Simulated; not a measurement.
# Mn2Ge2O6, r2SCAN with spin-orbit coupling: a self-consistent calculation at fixed positions

Program: an electronic-structure code (development build), plane waves with its own PAW datasets. The cell matches entry 2000246 of the Crystallography Open Database, at 1.046 times its volume per atom.

## Input

Lengths are in Å, energies in eV and positions fractional. Keys for the starting density, mixing and convergence are left out.

```yaml
crystal:
  lattice:
    - [5.090498, 0.0, 0.0]
    - [-2.545249, 4.408507, 0.0]
    - [-2.545249, 1.469502, 4.846744]
  atoms:
    - { symbol: Mn, position: [0.36388, 0.63612, 0.09164] }
    - { symbol: Mn, position: [0.63612, 0.36388, 0.90836] }
    - { symbol: Ge, position: [0.15687, 0.84313, 0.47061] }
    - { symbol: Ge, position: [0.84313, 0.15687, 0.52939] }
    - { symbol: O, position: [0.5599, 0.796, 0.7221] }
    - { symbol: O, position: [0.204, 0.0418, 0.7221] }
    - { symbol: O, position: [0.9582, 0.4401, 0.7221] }
    - { symbol: O, position: [0.4401, 0.204, 0.2779] }
    - { symbol: O, position: [0.796, 0.9582, 0.2779] }
    - { symbol: O, position: [0.0418, 0.5599, 0.2779] }
kpoints:
  mp_grid: { grid: [4, 4, 4], shift: [0.0, 0.0, 0.5] }
magnetization:
  noncollinear: true
  spin_orbit: true
scf:
  occupations: { method: fermi_dirac }
hamiltonian:
  pseudopotentials: { kind: paw_fr }
  xc: r2scan
basis:
  ecutwfc: 500
```

## Result

- Free energy: -19813.3789 eV per cell, -1981.3379 eV per atom (its zero depends on the PAW datasets)
- Energy extrapolated to zero smearing: -19813.2002 eV per cell
- Valence electrons: 94
- k-points at the start of the run: 64 (the crystal's symmetry wasn't imposed)
- Spin: spinor wavefunctions, with every site's spin moment under 0.01 μB

Electrons near each atom are the smooth valence density's integral over a sphere (radii in Å: Mn 1.40, Ge 1.40, O 0.95). The spheres may overlap, only waves up to 11 Å⁻¹ are summed, and the values aren't ionic charges.

| Atom | Electrons |
|---|---|
| Mn 1 | 14.12 |
| Mn 2 | 14.12 |
| Ge 3 | 14.09 |
| Ge 4 | 14.09 |
| O 5 | 5.75 |
| O 6 | 5.75 |
| O 7 | 5.75 |
| O 8 | 5.75 |
| O 9 | 5.75 |
| O 10 | 5.75 |

Long-wave Fourier components of the smooth valence density, as its integral over the cell times exp(-iG·r), in electrons:

| h k l | d, Å | Re | Im |
|---|---|---|---|
| 0 0 1 | 4.847 | -7.20 | 0.00 |
| 0 1 0 | 4.219 | -0.35 | 0.00 |
| 1 0 0 | 4.219 | -0.35 | 0.00 |
| 1 -1 -1 | 4.219 | -0.35 | 0.00 |
| 0 1 1 | 3.770 | -15.2 | 0.00 |
| 1 -1 0 | 3.770 | -15.2 | 0.00 |
| 1 0 -1 | 3.770 | -15.2 | 0.00 |
| 0 1 -1 | 2.805 | -29.4 | 0.00 |
| 1 0 1 | 2.805 | -29.4 | 0.00 |
| 1 -1 -2 | 2.805 | -29.4 | 0.00 |
| 1 1 0 | 2.545 | 24.8 | 0.00 |
| 1 -2 -1 | 2.545 | 24.8 | 0.00 |
| 2 -1 -1 | 2.545 | 24.8 | 0.00 |
| 0 1 2 | 2.428 | 9.81 | 0.00 |

A later search on this cell and these settings reached a state 724 meV per atom lower, so the state above isn't the ground state.
